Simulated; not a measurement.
# Na2S2O2, a composed functional: a self-consistent calculation at fixed positions

Program: an electronic-structure code (development build), plane waves with its own PAW datasets. The cell is a known structure type with other elements put in, then strained and with its atoms displaced. It was generated, and needn't be a real material.

## Input

Lengths are in Å, energies in eV and positions fractional. Keys for the starting density, mixing and convergence are left out.

```yaml
crystal:
  lattice:
    - [3.800169, 0.000361, -0.003208]
    - [0.000361, 3.808301, 0.005099]
    - [-0.005601, 0.008902, 6.630638]
  atoms:
    - { symbol: Na, position: [0.241485, 0.274999, 0.2226] }
    - { symbol: Na, position: [0.733243, 0.751571, 0.777837] }
    - { symbol: S, position: [0.243876, 0.262331, 0.62337] }
    - { symbol: S, position: [0.768967, 0.746571, 0.326049] }
    - { symbol: O, position: [0.799548, 0.290486, 0.98409] }
    - { symbol: O, position: [0.271678, 0.736094, 0.988356] }
kpoints:
  mp_grid: { grid: [3, 3, 2], shift: [0, 0, 0] }
magnetization:
  spin_polarized: false
scf:
  occupations: { method: fermi_dirac, width: 0.1229 }
hamiltonian:
  pseudopotentials: { kind: paw }
  xc: { preset: r2scan0, exx: 0.142 }
basis:
  ecutwfc: 500
```

## Result

The hybrid ran on the mesh above. Its free energy and density were then corrected to a 5×5×3 mesh, by adding the change that an r2SCAN run showed between the two meshes.

- Free energy: -5915.3963 eV per cell, -985.8994 eV per atom (its zero depends on the PAW datasets)
- Valence electrons: 42
- k-points at the start of the run: 10
- Spin: not polarised

Electrons near each atom are the smooth valence density's integral over a sphere (radii in Å: Na 1.40, S 1.32, O 0.95). The spheres may overlap, only waves up to 11 Å⁻¹ are summed, and the values aren't ionic charges.

| Atom | Electrons |
|---|---|
| Na 1 | 8.50 |
| Na 2 | 8.48 |
| S 3 | 4.85 |
| S 4 | 4.82 |
| O 5 | 5.27 |
| O 6 | 5.27 |

Long-wave Fourier components of the smooth valence density, as its integral over the cell times exp(-iG·r), in electrons:

| h k l | d, Å | Re | Im |
|---|---|---|---|
| 0 0 1 | 6.631 | 8.33 | 0.05 |
| 0 1 0 | 3.808 | -3.11 | 0.22 |
| 1 0 0 | 3.800 | 1.03 | -0.28 |
| 0 0 2 | 3.315 | -5.46 | 1.15 |
| 0 1 1 | 3.306 | -10.4 | 1.82 |
| 1 0 -1 | 3.300 | 9.64 | 1.85 |
| 0 1 -1 | 3.299 | 7.32 | 0.05 |
| 1 0 1 | 3.295 | -8.65 | -0.69 |
| 1 1 0 | 2.690 | -9.06 | -2.07 |
| 1 -1 0 | 2.690 | 8.49 | 3.14 |
| 0 1 2 | 2.504 | -7.46 | -0.76 |
| 1 0 -2 | 2.500 | 8.24 | -1.00 |
| 0 1 -2 | 2.497 | 6.71 | -1.15 |
| 1 0 2 | 2.496 | -6.63 | -1.32 |

This state isn't known to be the ground state.
